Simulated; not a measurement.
# Ca4O6Cu2, r2SCAN +U: a self-consistent calculation at fixed positions

Program: an electronic-structure code (development build), plane waves with its own PAW datasets. The cell matches entry 1525978 of the Crystallography Open Database, at 0.999 times its volume per atom.

## Input

Lengths are in Å, energies in eV and positions fractional. Keys for the starting density, mixing and convergence are left out.

```yaml
crystal:
  lattice:
    - [-12.22560128, 3.76164658, 3.25083037]
    - [6.11280064, -1.88082329, 1.62541518]
    - [6.11280064, 1.88082329, -1.62541518]
  atoms:
    - { symbol: Ca, position: [0.25, 0.161, 0.661] }
    - { symbol: Ca, position: [0.75, 0.161, 0.661] }
    - { symbol: Ca, position: [0.25, 0.839, 0.339] }
    - { symbol: Ca, position: [0.75, 0.839, 0.339] }
    - { symbol: O, position: [0.0, 0.0, 0.0] }
    - { symbol: O, position: [0.5, 0.0, 0.0] }
    - { symbol: Cu, position: [0.25, 0.0, 0.5], spin: 1.0 }
    - { symbol: Cu, position: [0.75, 0.0, 0.5], spin: 1.0 }
    - { symbol: O, position: [0.25, 0.339, 0.839] }
    - { symbol: O, position: [0.75, 0.339, 0.839] }
    - { symbol: O, position: [0.25, 0.661, 0.161] }
    - { symbol: O, position: [0.75, 0.661, 0.161] }
kpoints:
  mp_grid: { grid: [4, 6, 5], shift: [0.5, 0.0, 0.5] }
magnetization:
  spin_polarized: true
scf:
  occupations: { method: gaussian, width: 0.0122 }
hamiltonian:
  pseudopotentials: { kind: paw }
  xc: r2scan
  hubbard:
    projectors: all-electron-ortho-atomic
    sites: [{ species: Cu, l: d, u_eff: 5.94 }]
basis:
  ecutwfc: 500
```

## Result

- Free energy: -23954.3309 eV per cell, -1996.1942 eV per atom (its zero depends on the PAW datasets)
- Energy extrapolated to zero smearing: -23954.3308 eV per cell
- Valence electrons: 114
- k-points at the start of the run: 60
- Spin: collinear
- Total spin moment of the cell: about 2.0 μB

Electrons near each atom are the smooth valence density's integral over a sphere (radii in Å: Ca 1.40, O 0.95, Cu 1.40). The spheres may overlap, only waves up to 11 Å⁻¹ are summed, and the values aren't ionic charges. The spin moments are the program's own, from other spheres that don't overlap.

| Atom | Electrons | Spin moment, μB |
|---|---|---|
| Ca 1 | 9.16 | 0.00 |
| Ca 2 | 9.16 | 0.00 |
| Ca 3 | 9.16 | 0.00 |
| Ca 4 | 9.16 | 0.00 |
| O 5 | 5.55 | 0.58 |
| O 6 | 5.55 | 0.58 |
| Cu 7 | 19.83 | 0.03 |
| Cu 8 | 19.83 | 0.03 |
| O 9 | 5.62 | 0.20 |
| O 10 | 5.62 | 0.20 |
| O 11 | 5.62 | 0.20 |
| O 12 | 5.62 | 0.20 |

Long-wave Fourier components of the smooth valence density, as its integral over the cell times exp(-iG·r), in electrons:

| h k l | d, Å | Re | Im |
|---|---|---|---|
| 2 -1 -1 | 6.113 | 21.8 | 0.00 |
| 0 0 1 | 3.595 | -24.2 | 0.00 |
| 2 -1 0 | 3.595 | -24.2 | 0.00 |
| 2 0 -1 | 3.142 | 41.6 | 0.00 |
| 0 1 0 | 3.142 | 41.6 | 0.00 |
| 4 -2 -2 | 3.056 | 12.6 | 0.00 |
| 2 -1 -2 | 2.764 | -16.1 | 0.00 |
| 4 -2 -1 | 2.764 | -16.1 | 0.00 |
| 4 -1 -2 | 2.541 | 31.3 | 0.00 |
| 2 -2 -1 | 2.541 | 31.3 | 0.00 |
| 2 0 0 | 2.460 | -53.4 | 0.00 |
| 0 1 -1 | 2.460 | -53.4 | 0.00 |
| 0 1 1 | 2.282 | -4.53 | 0.00 |
| 4 -1 -1 | 2.282 | -4.51 | 0.00 |

This state isn't known to be the ground state.
